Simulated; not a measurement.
# GePd2Se4Cd, PBE: a self-consistent calculation at fixed positions

Program: an electronic-structure code (development build), plane waves with its own PAW datasets. The cell is a known structure type with other elements put in, then strained and with its atoms displaced. It was generated, and needn't be a real material.

## Input

Lengths are in Å, energies in eV and positions fractional. Keys for the starting density, mixing and convergence are left out.

```yaml
crystal:
  lattice:
    - [-0.04864, 5.775335, -0.096788]
    - [5.798743, -0.04864, 0.090458]
    - [2.78808, 2.956405, -5.435571]
  atoms:
    - { symbol: Ge, position: [0.521349, 0.500611, 0.982644] }
    - { symbol: Pd, position: [0.262679, 0.749593, 0.495841] }
    - { symbol: Pd, position: [0.757476, 0.244964, 0.488419] }
    - { symbol: Se, position: [0.40178, 0.393162, 0.735013] }
    - { symbol: Se, position: [0.572175, 0.140551, 0.289579] }
    - { symbol: Se, position: [0.851032, 0.876803, 0.718381] }
    - { symbol: Se, position: [0.135541, 0.596521, 0.262069] }
    - { symbol: Cd, position: [0.995511, 0.977303, 0.002511] }
kpoints:
  mp_grid: { grid: [4, 4, 4], shift: [0.0, 0.0, 0.5] }
magnetization:
  spin_polarized: false
scf:
  occupations: { method: fermi_dirac }
  lower_state_search: "off"
hamiltonian:
  pseudopotentials: { kind: paw }
  xc: pbe
basis:
  ecutwfc: 420
```

## Result

- Free energy: -48372.5608 eV per cell, -6046.5701 eV per atom (its zero depends on the PAW datasets)
- Energy extrapolated to zero smearing: -48372.4838 eV per cell
- Valence electrons: 134
- k-points at the start of the run: 32
- Spin: not polarised

Electrons near each atom are the smooth valence density's integral over a sphere (radii in Å: Ge 1.40, Pd 1.40, Se 1.40, Cd 1.40). The spheres may overlap, only waves up to 11 Å⁻¹ are summed, and the values aren't ionic charges.

| Atom | Electrons |
|---|---|
| Ge 1 | 13.13 |
| Pd 2 | 17.46 |
| Pd 3 | 17.62 |
| Se 4 | 15.21 |
| Se 5 | 15.32 |
| Se 6 | 15.28 |
| Se 7 | 15.22 |
| Cd 8 | 18.71 |

Long-wave Fourier components of the smooth valence density, as its integral over the cell times exp(-iG·r), in electrons:

| h k l | d, Å | Re | Im |
|---|---|---|---|
| 0 0 1 | 5.428 | -10.2 | -0.38 |
| 0 1 0 | 5.181 | 1.92 | 0.77 |
| 1 0 1 | 5.169 | 0.76 | -1.88 |
| 0 1 1 | 5.048 | -1.68 | 3.45 |
| 1 0 0 | 5.027 | -1.61 | 0.87 |
| 1 -1 0 | 4.123 | -0.08 | -1.83 |
| 1 1 1 | 4.058 | -0.54 | 0.47 |
| 1 -1 1 | 3.359 | 46.7 | 42.0 |
| 1 1 2 | 3.253 | 49.9 | -39.5 |
| 1 1 0 | 3.247 | 46.1 | 44.5 |
| 1 -1 -1 | 3.213 | 51.0 | -49.4 |
| 0 1 -1 | 3.114 | 5.08 | 2.60 |
| 1 0 2 | 3.113 | 8.11 | -3.38 |
| 0 1 2 | 3.027 | 14.2 | 1.05 |

This state isn't known to be the ground state.
